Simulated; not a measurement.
# Si2OK2Pb2B, BLYP: a self-consistent calculation at fixed positions

Program: an electronic-structure code (development build), plane waves with its own PAW datasets. The cell is a crystal's, with a point defect. It was generated, and needn't be a real material.

## Input

Lengths are in Å, energies in eV and positions fractional. Keys for the starting density, mixing and convergence are left out.

```yaml
crystal:
  lattice:
    - [2.805118, 4.873965, 0.069542]
    - [-2.799836, 4.870915, 0.117565]
    - [-0.06474, 0.145634, 7.71036]
  atoms:
    - { symbol: Si, position: [0.004101, 0.991169, 0.278611] }
    - { symbol: Si, position: [0.995041, 0.002576, 0.718239] }
    - { symbol: O, position: [0.995472, 0.003586, 0.500229] }
    - { symbol: K, position: [0.336721, 0.328395, 0.501517] }
    - { symbol: K, position: [0.664774, 0.667626, 0.50049] }
    - { symbol: Pb, position: [0.33557, 0.332182, 0.998359] }
    - { symbol: Pb, position: [0.666301, 0.668072, 0.000898] }
    - { symbol: B, position: [0.160917, 0.874533, 0.992927] }
kpoints:
  mp_grid: { grid: [4, 4, 3], shift: [0.5, 0.0, 0.5] }
magnetization:
  spin_polarized: false
scf:
  occupations: { method: fermi_dirac }
  lower_state_search: "off"
hamiltonian:
  pseudopotentials: { kind: paw }
  xc: blyp
basis:
  ecutwfc: 420
```

## Result

- Free energy: -28956.9202 eV per cell, -3619.6150 eV per atom (its zero depends on the PAW datasets)
- Energy extrapolated to zero smearing: -28956.8626 eV per cell
- Valence electrons: 63
- k-points at the start of the run: 24
- Spin: not polarised

Electrons near each atom are the smooth valence density's integral over a sphere (radii in Å: Si 1.40, O 0.95, K 1.40, Pb 1.40, B 1.15). The spheres may overlap, only waves up to 11 Å⁻¹ are summed, and the values aren't ionic charges.

| Atom | Electrons |
|---|---|
| Si 1 | 3.67 |
| Si 2 | 3.81 |
| O 3 | 5.85 |
| K 4 | 7.85 |
| K 5 | 7.85 |
| Pb 6 | 11.96 |
| Pb 7 | 12.00 |
| B 8 | 2.41 |

Long-wave Fourier components of the smooth valence density, as its integral over the cell times exp(-iG·r), in electrons:

| h k l | d, Å | Re | Im |
|---|---|---|---|
| 0 0 1 | 7.705 | 5.02 | 0.27 |
| 1 1 0 | 4.870 | -5.07 | -0.32 |
| 1 0 0 | 4.861 | -6.31 | -1.56 |
| 0 1 0 | 4.854 | -5.24 | 1.44 |
| 1 1 1 | 4.189 | -7.52 | -0.35 |
| 0 1 1 | 4.171 | -7.72 | 1.61 |
| 1 0 1 | 4.119 | -8.05 | -1.81 |
| 1 0 -1 | 4.103 | -8.27 | -1.76 |
| 1 1 -1 | 4.048 | -7.19 | -0.40 |
| 0 1 -1 | 4.046 | -8.16 | 1.56 |
| 0 0 2 | 3.853 | 33.8 | 0.03 |
| 1 1 2 | 3.079 | -9.18 | -0.24 |
| 0 1 2 | 3.068 | -9.05 | 0.86 |
| 1 0 2 | 3.026 | -9.31 | -0.92 |

This state isn't known to be the ground state.
